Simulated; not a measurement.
# Si4La2, PBE: a self-consistent calculation at fixed positions

Program: an electronic-structure code (development build), plane waves with its own PAW datasets. The cell is a known structure type with other elements put in, then strained and with its atoms displaced. It was generated, and needn't be a real material.

## Input

Lengths are in Å, energies in eV and positions fractional. Keys for the starting density, mixing and convergence are left out.

```yaml
crystal:
  lattice:
    - [0.076004, 4.210508, -0.086256]
    - [7.000068, -1.982571, 0.030662]
    - [0.007972, 0.089042, -4.557]
  atoms:
    - { symbol: Si, position: [0.978261, 0.005433, 0.983127] }
    - { symbol: Si, position: [0.151469, 0.333486, 0.488279] }
    - { symbol: Si, position: [0.862146, 0.662187, 0.495749] }
    - { symbol: Si, position: [0.42973, 0.984198, 0.488874] }
    - { symbol: La, position: [0.309447, 0.690727, 0.02335] }
    - { symbol: La, position: [0.65417, 0.310136, 0.032795] }
kpoints:
  mp_grid: { grid: [5, 3, 4], shift: [0.0, 0.0, 0.0] }
magnetization:
  spin_polarized: false
scf:
  occupations: { method: methfessel_paxton, width: 0.015 }
  lower_state_search: "off"
hamiltonian:
  pseudopotentials: { kind: paw }
  xc: pbe
basis:
  ecutwfc: 420
```

## Result

- Free energy: -15044.3798 eV per cell, -2507.3966 eV per atom (its zero depends on the PAW datasets)
- Energy extrapolated to zero smearing: -15044.3797 eV per cell
- Valence electrons: 38
- k-points at the start of the run: 31
- Spin: not polarised

Electrons near each atom are the smooth valence density's integral over a sphere (radii in Å: Si 1.40, La 1.40). The spheres may overlap, only waves up to 11 Å⁻¹ are summed, and the values aren't ionic charges.

| Atom | Electrons |
|---|---|
| Si 1 | 3.03 |
| Si 2 | 3.08 |
| Si 3 | 3.11 |
| Si 4 | 2.98 |
| La 5 | 8.38 |
| La 6 | 8.36 |

Long-wave Fourier components of the smooth valence density, as its integral over the cell times exp(-iG·r), in electrons:

| h k l | d, Å | Re | Im |
|---|---|---|---|
| 0 1 0 | 7.035 | -3.46 | 0.18 |
| 0 0 1 | 4.554 | 8.83 | -2.59 |
| 1 0 0 | 4.069 | -3.02 | -1.34 |
| 1 -1 0 | 3.991 | -6.26 | -1.31 |
| 0 1 1 | 3.827 | -2.49 | 0.74 |
| 0 1 -1 | 3.819 | -1.76 | -1.03 |
| 0 2 0 | 3.517 | -6.07 | 0.20 |
| 1 1 0 | 3.188 | 6.36 | 0.56 |
| 1 0 1 | 3.096 | -3.06 | 1.05 |
| 1 -2 0 | 3.078 | 5.43 | 1.11 |
| 1 -1 1 | 3.059 | -4.23 | 1.10 |
| 1 0 -1 | 2.977 | -2.92 | -0.58 |
| 1 -1 -1 | 2.948 | -3.43 | -0.99 |
| 0 2 1 | 2.787 | -4.08 | 0.76 |

This state isn't known to be the ground state.
